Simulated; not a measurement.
# Cs2NbCl6, r2SCAN: a self-consistent calculation at fixed positions

Program: an electronic-structure code (development build), plane waves with its own PAW datasets. The cell is a known structure type with other elements put in, at an estimated volume. It was generated, and needn't be a real material.

## Input

Lengths are in Å, energies in eV and positions fractional. Keys for the starting density, mixing and convergence are left out.

```yaml
crystal:
  lattice:
    - [0.0, 5.182093, 5.182093]
    - [5.182093, 0.0, 5.182093]
    - [5.182093, 5.182093, 0.0]
  atoms:
    - { symbol: Cs, position: [0.25, 0.25, 0.25] }
    - { symbol: Cs, position: [0.75, 0.75, 0.75] }
    - { symbol: Nb, position: [0.0, 0.0, 0.0] }
    - { symbol: Cl, position: [0.7669, 0.2331, 0.2331] }
    - { symbol: Cl, position: [0.2331, 0.7669, 0.2331] }
    - { symbol: Cl, position: [0.2331, 0.7669, 0.7669] }
    - { symbol: Cl, position: [0.7669, 0.2331, 0.7669] }
    - { symbol: Cl, position: [0.2331, 0.2331, 0.7669] }
    - { symbol: Cl, position: [0.7669, 0.7669, 0.2331] }
kpoints:
  mp_grid: { grid: [3, 3, 3], shift: [0.0, 0.0, 0.0] }
magnetization:
  spin_polarized: false
scf:
  occupations: { method: gaussian, width: 0.0584 }
  lower_state_search: "off"
hamiltonian:
  pseudopotentials: { kind: paw }
  xc: r2scan
basis:
  ecutwfc: 500
```

## Result

- Free energy: -22454.1130 eV per cell, -2494.9014 eV per atom (its zero depends on the PAW datasets)
- Energy extrapolated to zero smearing: -22454.1002 eV per cell
- Valence electrons: 73
- k-points at the start of the run: 4
- Spin: not polarised

Electrons near each atom are the smooth valence density's integral over a sphere (radii in Å: Cs 1.40, Nb 1.40, Cl 1.28). The spheres may overlap, only waves up to 11 Å⁻¹ are summed, and the values aren't ionic charges.

| Atom | Electrons |
|---|---|
| Cs 1 | 6.68 |
| Cs 2 | 6.68 |
| Nb 3 | 11.25 |
| Cl 4 | 6.26 |
| Cl 5 | 6.26 |
| Cl 6 | 6.26 |
| Cl 7 | 6.26 |
| Cl 8 | 6.26 |
| Cl 9 | 6.26 |

Long-wave Fourier components of the smooth valence density, as its integral over the cell times exp(-iG·r), in electrons:

| h k l | d, Å | Re | Im |
|---|---|---|---|
| 0 0 1 | 5.984 | 14.3 | 0.00 |
| 0 1 0 | 5.984 | 14.3 | 0.00 |
| 1 0 0 | 5.984 | 14.3 | 0.00 |
| 1 1 1 | 5.984 | 14.3 | 0.00 |
| 0 1 1 | 5.182 | 9.54 | 0.00 |
| 1 0 1 | 5.182 | 9.54 | 0.00 |
| 1 1 0 | 5.182 | 9.54 | 0.00 |
| 0 1 -1 | 3.664 | 7.80 | 0.00 |
| 1 0 -1 | 3.664 | 7.80 | 0.00 |
| 1 1 2 | 3.664 | 7.80 | 0.00 |
| 1 2 1 | 3.664 | 7.80 | 0.00 |
| 1 -1 0 | 3.664 | 7.80 | 0.00 |
| 2 1 1 | 3.664 | 7.80 | 0.00 |
| 0 1 2 | 3.125 | 6.13 | 0.00 |

This state isn't known to be the ground state.
